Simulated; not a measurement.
# SnPr, a composed functional: a self-consistent calculation at fixed positions

Program: an electronic-structure code (development build), plane waves with its own PAW datasets. The cell is a known structure type with other elements put in, at an estimated volume. It was generated, and needn't be a real material.

## Input

Lengths are in Å, energies in eV and positions fractional. Keys for the starting density, mixing and convergence are left out.

```yaml
crystal:
  lattice:
    - [0.0, 3.044145, 3.044145]
    - [3.044145, 0.0, 3.044145]
    - [3.044145, 3.044145, 0.0]
  atoms:
    - { symbol: Sn, position: [0.5, 0.5, 0.5] }
    - { symbol: Pr, position: [0.0, 0.0, 0.0] }
kpoints:
  mp_grid: { grid: [5, 5, 5], shift: [0.0, 0.0, 0.0] }
magnetization:
  spin_polarized: false
scf:
  occupations: { method: fermi_dirac, width: 0.0721 }
  lower_state_search: standard
hamiltonian:
  pseudopotentials: { kind: paw }
  xc: { exchange: r2scan, correlation: pbe }
basis:
  ecutwfc: 500
```

## Result

- Free energy: -12985.5496 eV per cell, -6492.7748 eV per atom (its zero depends on the PAW datasets)
- Energy extrapolated to zero smearing: -12985.4824 eV per cell
- Valence electrons: 27
- k-points at the start of the run: 10
- Spin: not polarised

Electrons near each atom are the smooth valence density's integral over a sphere (radii in Å: Sn 1.40, Pr 1.40). The spheres may overlap, only waves up to 11 Å⁻¹ are summed, and the values aren't ionic charges.

| Atom | Electrons |
|---|---|
| Sn 1 | 12.53 |
| Pr 2 | 10.43 |

Long-wave Fourier components of the smooth valence density, as its integral over the cell times exp(-iG·r), in electrons:

| h k l | d, Å | Re | Im |
|---|---|---|---|
| 0 1 0 | 3.515 | -2.57 | 0.00 |
| 1 0 0 | 3.515 | -2.57 | 0.00 |
| 0 0 1 | 3.515 | -2.57 | 0.00 |
| 1 1 1 | 3.515 | -2.57 | 0.00 |
| 0 1 1 | 3.044 | 13.9 | 0.00 |
| 1 0 1 | 3.044 | 13.9 | 0.00 |
| 1 1 0 | 3.044 | 13.9 | 0.00 |
| 1 -1 0 | 2.152 | 8.62 | 0.00 |
| 0 1 -1 | 2.152 | 8.62 | 0.00 |
| 1 0 -1 | 2.152 | 8.62 | 0.00 |
| 1 2 1 | 2.152 | 8.62 | 0.00 |
| 2 1 1 | 2.152 | 8.62 | 0.00 |
| 1 1 2 | 2.152 | 8.62 | 0.00 |
| 1 -1 1 | 1.836 | -2.79 | 0.00 |

This state isn't known to be the ground state.
